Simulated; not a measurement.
# Ti2LuB2, PBE: a self-consistent calculation at fixed positions

Program: an electronic-structure code (development build), plane waves with its own PAW datasets. The cell is a known structure type with other elements put in, at an estimated volume. It was generated, and needn't be a real material.

## Input

Lengths are in Å, energies in eV and positions fractional. Keys for the starting density, mixing and convergence are left out.

```yaml
crystal:
  lattice:
    - [0.0, 3.592755, 0.0]
    - [3.592755, 0.0, 0.0]
    - [1.796378, 1.796378, -4.768436]
  atoms:
    - { symbol: Ti, position: [0.75, 0.25, 0.5] }
    - { symbol: Ti, position: [0.25, 0.75, 0.5] }
    - { symbol: Lu, position: [0.0, 0.0, 0.0] }
    - { symbol: B, position: [0.375, 0.375, 0.25] }
    - { symbol: B, position: [0.625, 0.625, 0.75] }
kpoints:
  mp_grid: { grid: [5, 5, 4], shift: [0.5, 0.5, 0.5] }
magnetization:
  spin_polarized: false
scf:
  occupations: { method: fermi_dirac }
  lower_state_search: "off"
hamiltonian:
  pseudopotentials: { kind: paw }
  xc: pbe
basis:
  ecutwfc: 420
```

## Result

- Free energy: -20043.4181 eV per cell, -4008.6836 eV per atom (its zero depends on the PAW datasets)
- Energy extrapolated to zero smearing: -20043.3632 eV per cell
- Valence electrons: 55
- k-points at the start of the run: 30
- Spin: not polarised

Electrons near each atom are the smooth valence density's integral over a sphere (radii in Å: Ti 1.40, Lu 1.40, B 1.15). The spheres may overlap, only waves up to 11 Å⁻¹ are summed, and the values aren't ionic charges.

| Atom | Electrons |
|---|---|
| Ti 1 | 11.82 |
| Ti 2 | 11.82 |
| Lu 3 | 23.08 |
| B 4 | 3.05 |
| B 5 | 3.05 |

Long-wave Fourier components of the smooth valence density, as its integral over the cell times exp(-iG·r), in electrons:

| h k l | d, Å | Re | Im |
|---|---|---|---|
| 0 0 1 | 4.768 | 1.69 | 0.00 |
| 0 1 0 | 3.362 | 15.9 | 0.00 |
| 0 1 1 | 3.362 | 15.9 | 0.00 |
| 1 0 0 | 3.362 | 15.9 | 0.00 |
| 1 0 1 | 3.362 | 15.9 | 0.00 |
| 1 1 1 | 2.541 | 4.88 | 0.00 |
| 1 -1 0 | 2.541 | 4.87 | 0.00 |
| 0 0 2 | 2.384 | 24.6 | 0.00 |
| 0 1 2 | 2.381 | 16.1 | 0.00 |
| 0 1 -1 | 2.381 | 16.1 | 0.00 |
| 1 0 2 | 2.381 | 16.1 | 0.00 |
| 1 0 -1 | 2.381 | 16.1 | 0.00 |
| 1 -1 1 | 2.242 | 24.9 | 0.00 |
| 1 -1 -1 | 2.242 | 24.9 | 0.00 |

This state isn't known to be the ground state.
